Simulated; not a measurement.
# AgTe2Sb, a composed functional: a self-consistent calculation at fixed positions

Program: an electronic-structure code (development build), plane waves with its own PAW datasets. The cell is a crystal's, with a point defect. It was generated, and needn't be a real material.

## Input

Lengths are in Å, energies in eV and positions fractional. Keys for the starting density, mixing and convergence are left out.

```yaml
crystal:
  lattice:
    - [4.355442, -0.004451, 0.014857]
    - [-2.181575, 3.770946, -0.007915]
    - [-2.154743, 1.257549, 7.090442]
  atoms:
    - { symbol: Ag, position: [0.239695, 0.752524, 0.750979] }
    - { symbol: Te, position: [0.766554, 0.296553, 0.265589] }
    - { symbol: Te, position: [0.458054, 0.496376, 0.512841] }
    - { symbol: Sb, position: [0.052091, 0.079773, 0.9712] }
kpoints:
  mp_grid: { grid: [3, 3, 2], shift: [0, 0, 0] }
magnetization:
  spin_polarized: false
scf:
  occupations: { method: fermi_dirac }
hamiltonian:
  pseudopotentials: { kind: paw }
  xc: { exchange: pbe, correlation: pbe, exx: { coeff: 0.14 } }
basis:
  ecutwfc: 420
```

## Result

The hybrid ran on the mesh above. Its free energy and density were then corrected to a 5×5×3 mesh, by adding the change that a PBE run showed between the two meshes.

- Free energy: -28041.5412 eV per cell, -7010.3853 eV per atom (its zero depends on the PAW datasets)
- Valence electrons: 66
- k-points at the start of the run: 10
- Spin: not polarised

Electrons near each atom are the smooth valence density's integral over a sphere (radii in Å: Ag 1.40, Te 1.40, Sb 1.40). The spheres may overlap, only waves up to 11 Å⁻¹ are summed, and the values aren't ionic charges.

| Atom | Electrons |
|---|---|
| Ag 1 | 18.00 |
| Te 2 | 13.94 |
| Te 3 | 14.03 |
| Sb 4 | 12.92 |

Long-wave Fourier components of the smooth valence density, as the integral over the cell of the density times exp(-iG·r), in electrons:

| h k l | d, Å | Re | Im |
|---|---|---|---|
| 0 0 1 | 7.098 | -2.37 | 6.87 |
| 1 0 0 | 3.714 | 1.19 | -9.61 |
| 1 -1 -1 | 3.713 | 1.69 | 0.29 |
| 0 1 0 | 3.711 | -4.89 | -1.29 |
| 1 -1 0 | 3.564 | -4.25 | 1.16 |
| 0 1 1 | 3.552 | -3.73 | 0.56 |
| 0 0 2 | 3.549 | -4.56 | 4.03 |
| 1 0 -1 | 3.545 | -5.86 | -2.19 |
| 1 0 1 | 3.084 | 40.5 | -0.73 |
| 0 1 -1 | 3.076 | 38.6 | -6.63 |
| 1 -1 -2 | 3.070 | 39.2 | 6.80 |
| 1 -1 1 | 2.833 | -0.84 | -1.74 |
| 0 1 2 | 2.822 | 3.28 | -4.19 |
| 1 0 -2 | 2.814 | -1.73 | -5.73 |

This state isn't known to be the ground state.
